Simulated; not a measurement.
# Ru2Mn8Ir2, a composed functional +U: a self-consistent calculation at fixed positions

Program: an electronic-structure code (development build), plane waves with its own PAW datasets. The cell is a known structure type with other elements put in, at an estimated volume. It was generated, and needn't be a real material.

## Input

Lengths are in Å, energies in eV and positions fractional. Keys for the starting density, mixing and convergence are left out.

```yaml
crystal:
  lattice:
    - [0.0, 5.76971, 0.0]
    - [5.76971, 0.0, 0.0]
    - [2.884855, 2.884855, -4.780727]
  atoms:
    - { symbol: Ru, position: [0.25, 0.25, 0.5] }
    - { symbol: Ru, position: [0.75, 0.75, 0.5] }
    - { symbol: Mn, position: [0.70555, 0.51527, 0.27918] }
    - { symbol: Mn, position: [0.51527, 0.01527, 0.27918] }
    - { symbol: Mn, position: [0.01527, 0.20555, 0.27918] }
    - { symbol: Mn, position: [0.20555, 0.70555, 0.27918] }
    - { symbol: Mn, position: [0.79445, 0.29445, 0.72082] }
    - { symbol: Mn, position: [0.98473, 0.79445, 0.72082] }
    - { symbol: Mn, position: [0.48473, 0.98473, 0.72082] }
    - { symbol: Mn, position: [0.29445, 0.48473, 0.72082] }
    - { symbol: Ir, position: [0.0, 0.0, 0.0] }
    - { symbol: Ir, position: [0.5, 0.5, 0.0] }
kpoints:
  mp_grid: { grid: [4, 4, 4], shift: [0.0, 0.0, 0.5] }
magnetization:
  spin_polarized: false
scf:
  occupations: { method: fermi_dirac, width: 0.1195 }
  lower_state_search: "off"
hamiltonian:
  pseudopotentials: { kind: paw }
  xc: { exchange: r2scan, correlation: pbesol }
  hubbard:
    projectors: all-electron-ortho-atomic
    sites:
      - { species: Ir, l: d, u_eff: 3.46 }
      - { species: Mn, l: d, u_eff: 6.85 }
basis:
  ecutwfc: 500
```

## Result

- Free energy: -66926.1445 eV per cell, -5577.1787 eV per atom (its zero depends on the PAW datasets)
- Energy extrapolated to zero smearing: -66926.0043 eV per cell
- Valence electrons: 186
- k-points at the start of the run: 11
- Spin: not polarised

Electrons near each atom are the smooth valence density's integral over a sphere (radii in Å: Ru 1.40, Mn 1.40, Ir 1.40). The spheres may overlap, only waves up to 11 Å⁻¹ are summed, and the values aren't ionic charges.

| Atom | Electrons |
|---|---|
| Ru 1 | 16.14 |
| Ru 2 | 16.14 |
| Mn 3 | 14.83 |
| Mn 4 | 14.83 |
| Mn 5 | 14.83 |
| Mn 6 | 14.83 |
| Mn 7 | 14.83 |
| Mn 8 | 14.83 |
| Mn 9 | 14.83 |
| Mn 10 | 14.83 |
| Ir 11 | 16.70 |
| Ir 12 | 16.70 |

Eigenvalues of the Hubbard occupation matrices (for one spin):

- Mn 3 3d: 0.05 0.07 0.88 0.94 0.95
- Mn 4 3d: 0.05 0.07 0.88 0.94 0.95
- Mn 5 3d: 0.05 0.07 0.88 0.94 0.95
- Mn 6 3d: 0.05 0.07 0.88 0.94 0.95
- Mn 7 3d: 0.05 0.07 0.88 0.94 0.95
- Mn 8 3d: 0.05 0.07 0.88 0.94 0.95
- Mn 9 3d: 0.05 0.07 0.88 0.94 0.95
- Mn 10 3d: 0.05 0.07 0.88 0.94 0.95
- Ir 11 5d: 0.79 0.79 0.80 0.86 0.95
- Ir 12 5d: 0.79 0.79 0.80 0.86 0.95

Long-wave Fourier components of the smooth valence density, as its integral over the cell times exp(-iG·r), in electrons:

| h k l | d, Å | Re | Im |
|---|---|---|---|
| 0 0 1 | 4.781 | -17.3 | 0.00 |
| 1 1 1 | 4.080 | 18.9 | 0.00 |
| 1 -1 0 | 4.080 | 18.9 | 0.00 |
| 1 1 0 | 3.103 | 5.93 | 0.00 |
| 1 1 2 | 3.103 | 5.93 | 0.00 |
| 1 -1 1 | 3.103 | 5.93 | 0.00 |
| 1 -1 -1 | 3.103 | 5.93 | 0.00 |
| 0 2 1 | 2.885 | 7.85 | 0.00 |
| 2 0 1 | 2.885 | 7.85 | 0.00 |
| 1 2 1 | 2.491 | 36.1 | 0.00 |
| 1 2 2 | 2.491 | 36.1 | 0.00 |
| 1 -2 0 | 2.491 | -36.1 | 0.00 |
| 1 -2 -1 | 2.491 | -36.1 | 0.00 |
| 2 1 1 | 2.491 | -36.1 | 0.00 |

This state isn't known to be the ground state.
